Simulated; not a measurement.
# ScHf3Si4Pd4, PBE: a self-consistent calculation at fixed positions

Program: an electronic-structure code (development build), plane waves with its own PAW datasets. The cell is a crystal's, with a point defect. It was generated, and needn't be a real material.

## Input

Lengths are in Å, energies in eV and positions fractional. Keys for the starting density, mixing and convergence are left out.

```yaml
crystal:
  lattice:
    - [6.406419, 0.014329, -0.04024]
    - [0.008449, 3.79176, -0.021644]
    - [-0.046335, -0.042266, 7.440035]
  atoms:
    - { symbol: Sc, position: [0.039749, 0.239365, 0.169336] }
    - { symbol: Hf, position: [0.454307, 0.760989, 0.692798] }
    - { symbol: Hf, position: [0.520144, 0.244996, 0.310078] }
    - { symbol: Hf, position: [0.977134, 0.760026, 0.824084] }
    - { symbol: Si, position: [0.748214, 0.228636, 0.626854] }
    - { symbol: Si, position: [0.742835, 0.769244, 0.122409] }
    - { symbol: Si, position: [0.275907, 0.265437, 0.861781] }
    - { symbol: Si, position: [0.224524, 0.749357, 0.364798] }
    - { symbol: Pd, position: [0.142374, 0.247915, 0.562059] }
    - { symbol: Pd, position: [0.349884, 0.759711, 0.042491] }
    - { symbol: Pd, position: [0.635507, 0.248043, 0.938787] }
    - { symbol: Pd, position: [0.846281, 0.753063, 0.428515] }
kpoints:
  mp_grid: { grid: [3, 5, 3], shift: [0.0, 0.5, 0.0] }
magnetization:
  spin_polarized: false
scf:
  occupations: { method: fermi_dirac }
  lower_state_search: "off"
hamiltonian:
  pseudopotentials: { kind: paw }
  xc: pbe
basis:
  ecutwfc: 420
```

## Result

- Free energy: -79744.3483 eV per cell, -6645.3624 eV per atom (its zero depends on the PAW datasets)
- Energy extrapolated to zero smearing: -79744.2774 eV per cell
- Valence electrons: 177
- k-points at the start of the run: 23
- Spin: not polarised

Electrons near each atom are the smooth valence density's integral over a sphere (radii in Å: Sc 1.40, Hf 1.40, Si 1.40, Pd 1.40). The spheres may overlap, only waves up to 11 Å⁻¹ are summed, and the values aren't ionic charges.

| Atom | Electrons |
|---|---|
| Sc 1 | 9.83 |
| Hf 2 | 24.26 |
| Hf 3 | 24.08 |
| Hf 4 | 24.11 |
| Si 5 | 3.87 |
| Si 6 | 3.98 |
| Si 7 | 4.33 |
| Si 8 | 3.89 |
| Pd 9 | 17.71 |
| Pd 10 | 17.83 |
| Pd 11 | 17.83 |
| Pd 12 | 17.68 |

Long-wave Fourier components of the smooth valence density, as its integral over the cell times exp(-iG·r), in electrons:

| h k l | d, Å | Re | Im |
|---|---|---|---|
| 0 0 1 | 7.439 | -0.63 | 14.1 |
| 1 0 0 | 6.406 | -14.3 | -2.86 |
| 1 0 -1 | 4.885 | -11.6 | -10.4 |
| 1 0 1 | 4.825 | 0.58 | 10.5 |
| 0 1 0 | 3.792 | 5.51 | 12.2 |
| 0 0 2 | 3.720 | -6.24 | 13.5 |
| 0 1 -1 | 3.394 | 35.4 | 5.22 |
| 0 1 1 | 3.363 | -34.3 | 7.24 |
| 1 1 0 | 3.269 | 2.15 | 12.6 |
| 1 -1 0 | 3.257 | -3.16 | -12.8 |
| 1 0 -2 | 3.234 | 39.2 | -6.67 |
| 2 0 0 | 3.203 | 38.5 | 6.11 |
| 1 0 2 | 3.199 | -19.3 | 5.70 |
| 1 1 -1 | 3.011 | 15.7 | 1.93 |

This state isn't known to be the ground state.
